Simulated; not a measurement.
# Ba2H2Br4O2La2, PBE: a self-consistent calculation at fixed positions

Program: an electronic-structure code (development build), plane waves with its own PAW datasets. The cell is a stack of two films. It was generated, and needn't be a real material.

## Input

Lengths are in Å, energies in eV and positions fractional. Keys for the starting density, mixing and convergence are left out.

```yaml
crystal:
  lattice:
    - [7.144408, 0.069809, -0.02028]
    - [-0.04109, -4.47412, 0.184696]
    - [-0.024939, -0.38588, 9.052223]
  atoms:
    - { symbol: Ba, position: [0.022238, 0.433449, 0.406549] }
    - { symbol: Ba, position: [0.675455, 0.931073, 0.135234] }
    - { symbol: H, position: [0.872943, 0.93514, 0.392255] }
    - { symbol: H, position: [0.861481, 0.44505, 0.131899] }
    - { symbol: Br, position: [0.529341, 0.451527, 0.406324] }
    - { symbol: Br, position: [0.168812, 0.922775, 0.132247] }
    - { symbol: O, position: [0.764428, 0.498905, 0.639612] }
    - { symbol: O, position: [0.762144, 0.983332, 0.868168] }
    - { symbol: La, position: [0.935599, 0.514391, 0.866942] }
    - { symbol: La, position: [0.60657, 0.014991, 0.650773] }
    - { symbol: Br, position: [0.398828, 0.478729, 0.859435] }
    - { symbol: Br, position: [0.129654, 0.996759, 0.645812] }
kpoints:
  mp_grid: { grid: [3, 4, 2], shift: [0.0, 0.0, 0.0] }
magnetization:
  spin_polarized: false
scf:
  occupations: { method: fermi_dirac, width: 0.1257 }
  lower_state_search: "off"
hamiltonian:
  pseudopotentials: { kind: paw }
  xc: pbe
basis:
  ecutwfc: 420
```

## Result

- Free energy: -36717.6111 eV per cell, -3059.8009 eV per atom (its zero depends on the PAW datasets)
- Energy extrapolated to zero smearing: -36717.6111 eV per cell
- Valence electrons: 84
- k-points at the start of the run: 14
- Spin: not polarised

Electrons near each atom are the smooth valence density's integral over a sphere (radii in Å: Ba 1.40, H 0.66, Br 1.40, O 0.95, La 1.40). The spheres may overlap, only waves up to 11 Å⁻¹ are summed, and the values aren't ionic charges.

| Atom | Electrons |
|---|---|
| Ba 1 | 7.39 |
| Ba 2 | 7.38 |
| H 3 | 0.65 |
| H 4 | 0.66 |
| Br 5 | 6.15 |
| Br 6 | 6.08 |
| O 7 | 5.61 |
| O 8 | 5.67 |
| La 9 | 8.14 |
| La 10 | 8.21 |
| Br 11 | 6.10 |
| Br 12 | 6.17 |

Long-wave Fourier components of the smooth valence density, as its integral over the cell times exp(-iG·r), in electrons:

| h k l | d, Å | Re | Im |
|---|---|---|---|
| 0 0 1 | 9.028 | -1.40 | 12.8 |
| 1 0 0 | 7.143 | 4.12 | 15.9 |
| 1 0 -1 | 5.614 | 8.46 | 1.29 |
| 1 0 1 | 5.590 | -5.40 | -0.36 |
| 0 0 2 | 4.514 | -3.45 | -0.32 |
| 0 1 0 | 4.462 | -0.36 | 0.92 |
| 0 1 1 | 4.140 | 7.48 | 4.96 |
| 0 1 -1 | 3.873 | 4.69 | 6.63 |
| 1 0 -2 | 3.824 | -0.06 | -5.82 |
| 1 -1 0 | 3.816 | -3.30 | 0.61 |
| 1 0 2 | 3.808 | 2.52 | 2.54 |
| 1 1 0 | 3.753 | -5.02 | 2.08 |
| 1 -1 -1 | 3.612 | -1.30 | 7.22 |
| 2 0 0 | 3.572 | -1.29 | -7.40 |

This state isn't known to be the ground state.
